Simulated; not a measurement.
# BaF6Cr, r2SCAN: a self-consistent calculation at fixed positions

Program: an electronic-structure code (development build), plane waves with its own PAW datasets. The cell matches entry 1525278 of the Crystallography Open Database, at 1.014 times its volume per atom.

## Input

Lengths are in Å, energies in eV and positions fractional. Keys for the starting density, mixing and convergence are left out.

```yaml
crystal:
  lattice:
    - [3.68048656, 2.12492851, 2.38970457]
    - [-3.68048656, 2.12492851, 2.38970457]
    - [0.0, -4.24985703, 2.38970457]
  atoms:
    - { symbol: Ba, position: [0.5, 0.5, 0.5] }
    - { symbol: F, position: [0.26, 0.897, 0.26] }
    - { symbol: F, position: [0.26, 0.26, 0.897] }
    - { symbol: F, position: [0.897, 0.26, 0.26] }
    - { symbol: F, position: [0.74, 0.103, 0.74] }
    - { symbol: F, position: [0.103, 0.74, 0.74] }
    - { symbol: F, position: [0.74, 0.74, 0.103] }
    - { symbol: Cr, position: [0.0, 0.0, 0.0] }
kpoints:
  mp_grid: { grid: [4, 4, 4], shift: [0.5, 0.5, 0.5] }
magnetization:
  spin_polarized: true
scf:
  occupations: { method: fermi_dirac }
hamiltonian:
  pseudopotentials: { kind: paw }
  xc: r2scan
basis:
  ecutwfc: 500
```

## Result

- Free energy: -14215.2320 eV per cell, -1776.9040 eV per atom (its zero depends on the PAW datasets)
- Energy extrapolated to zero smearing: -14215.2194 eV per cell
- Valence electrons: 66
- k-points at the start of the run: 32 (the crystal's symmetry wasn't imposed)
- Spin: collinear
- Total spin moment of the cell: about 2.0 μB

Electrons near each atom are the smooth valence density's integral over a sphere (radii in Å: Ba 1.40, F 0.96, Cr 1.40). The spheres may overlap, only waves up to 11 Å⁻¹ are summed, and the values aren't ionic charges. The spin moments are the program's own, from other spheres that don't overlap.

| Atom | Electrons | Spin moment, μB |
|---|---|---|
| Ba 1 | 7.29 | 0.00 |
| F 2 | 6.74 | 0.00 |
| F 3 | 6.74 | 0.00 |
| F 4 | 6.75 | 0.02 |
| F 5 | 6.74 | 0.00 |
| F 6 | 6.75 | 0.02 |
| F 7 | 6.74 | 0.00 |
| Cr 8 | 15.06 | 1.63 |

Long-wave Fourier components of the smooth valence density, as its integral over the cell times exp(-iG·r), in electrons:

| h k l | d, Å | Re | Im |
|---|---|---|---|
| 0 1 0 | 4.764 | 13.8 | 0.00 |
| 1 0 0 | 4.764 | 13.9 | 0.00 |
| 0 0 1 | 4.764 | 13.8 | 0.00 |
| 1 -1 0 | 3.680 | 11.1 | 0.00 |
| 0 1 -1 | 3.680 | 11.1 | 0.00 |
| 1 0 -1 | 3.680 | 11.1 | 0.00 |
| 1 0 1 | 3.124 | 14.2 | 0.00 |
| 0 1 1 | 3.124 | 14.2 | 0.00 |
| 1 1 0 | 3.124 | 14.2 | 0.00 |
| 1 -1 1 | 2.913 | 15.1 | 0.00 |
| 1 -1 -1 | 2.913 | 15.1 | 0.00 |
| 1 1 -1 | 2.913 | 15.1 | 0.00 |
| 1 1 1 | 2.390 | -19.0 | 0.00 |
| 0 2 0 | 2.382 | -6.47 | 0.00 |

This state isn't known to be the ground state.
